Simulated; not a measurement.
# TiS2Li, ωPBEh: a self-consistent calculation at fixed positions

Program: an electronic-structure code (development build), plane waves with its own PAW datasets. The cell matches entry 1508368 of the Crystallography Open Database, at 1.000 times its volume per atom.

## Input

Lengths are in Å, energies in eV and positions fractional. Keys for the starting density, mixing and convergence are left out.

```yaml
crystal:
  lattice:
    - [3.407823, 0.0, 0.0]
    - [-1.703911, 2.951263, 0.0]
    - [0.0, 0.0, 5.698771]
  atoms:
    - { symbol: Ti, position: [0.0, 0.0, 0.0] }
    - { symbol: S, position: [0.3333, 0.6667, 0.25] }
    - { symbol: S, position: [0.6667, 0.3333, 0.75] }
    - { symbol: Li, position: [0.0, 0.0, 0.5] }
kpoints:
  mp_grid: { grid: [4, 4, 2], shift: [0, 0, 0] }
magnetization:
  spin_polarized: false
scf:
  occupations: { method: fermi_dirac }
hamiltonian:
  pseudopotentials: { kind: paw }
  xc: wpbeh
basis:
  ecutwfc: 420
```

## Result

The hybrid ran on the mesh above. Its free energy and density were then corrected to a 6×6×3 mesh, by adding the change that a PBE run showed between the two meshes.

- Free energy: -4517.1289 eV per cell, -1129.2822 eV per atom (its zero depends on the PAW datasets)
- Valence electrons: 27
- k-points at the start of the run: 14
- Spin: not polarised

Electrons near each atom are the smooth valence density's integral over a sphere (radii in Å: Ti 1.40, S 1.32, Li 1.40). The spheres may overlap, only waves up to 11 Å⁻¹ are summed, and the values aren't ionic charges.

| Atom | Electrons |
|---|---|
| Ti 1 | 11.12 |
| S 2 | 5.57 |
| S 3 | 5.57 |
| Li 4 | 3.23 |

Long-wave Fourier components of the smooth valence density, as its integral over the cell times exp(-iG·r), in electrons:

| h k l | d, Å | Re | Im |
|---|---|---|---|
| 0 0 1 | 5.699 | 7.62 | 0.00 |
| 0 1 0 | 2.951 | 6.41 | 0.00 |
| 1 0 0 | 2.951 | 6.41 | 0.00 |
| 1 -1 0 | 2.951 | 6.41 | 0.00 |
| 0 0 2 | 2.849 | 3.79 | 0.00 |
| 1 0 1 | 2.621 | 1.15 | 0.00 |
| 1 0 -1 | 2.621 | 8.20 | 0.00 |
| 0 1 1 | 2.621 | 8.20 | 0.00 |
| 0 1 -1 | 2.621 | 1.15 | 0.00 |
| 1 -1 1 | 2.621 | 8.20 | 0.00 |
| 1 -1 -1 | 2.621 | 1.15 | 0.00 |
| 0 1 2 | 2.050 | 7.33 | 0.00 |
| 0 1 -2 | 2.050 | 7.25 | 0.00 |
| 1 0 2 | 2.050 | 7.25 | 0.00 |

This state isn't known to be the ground state.
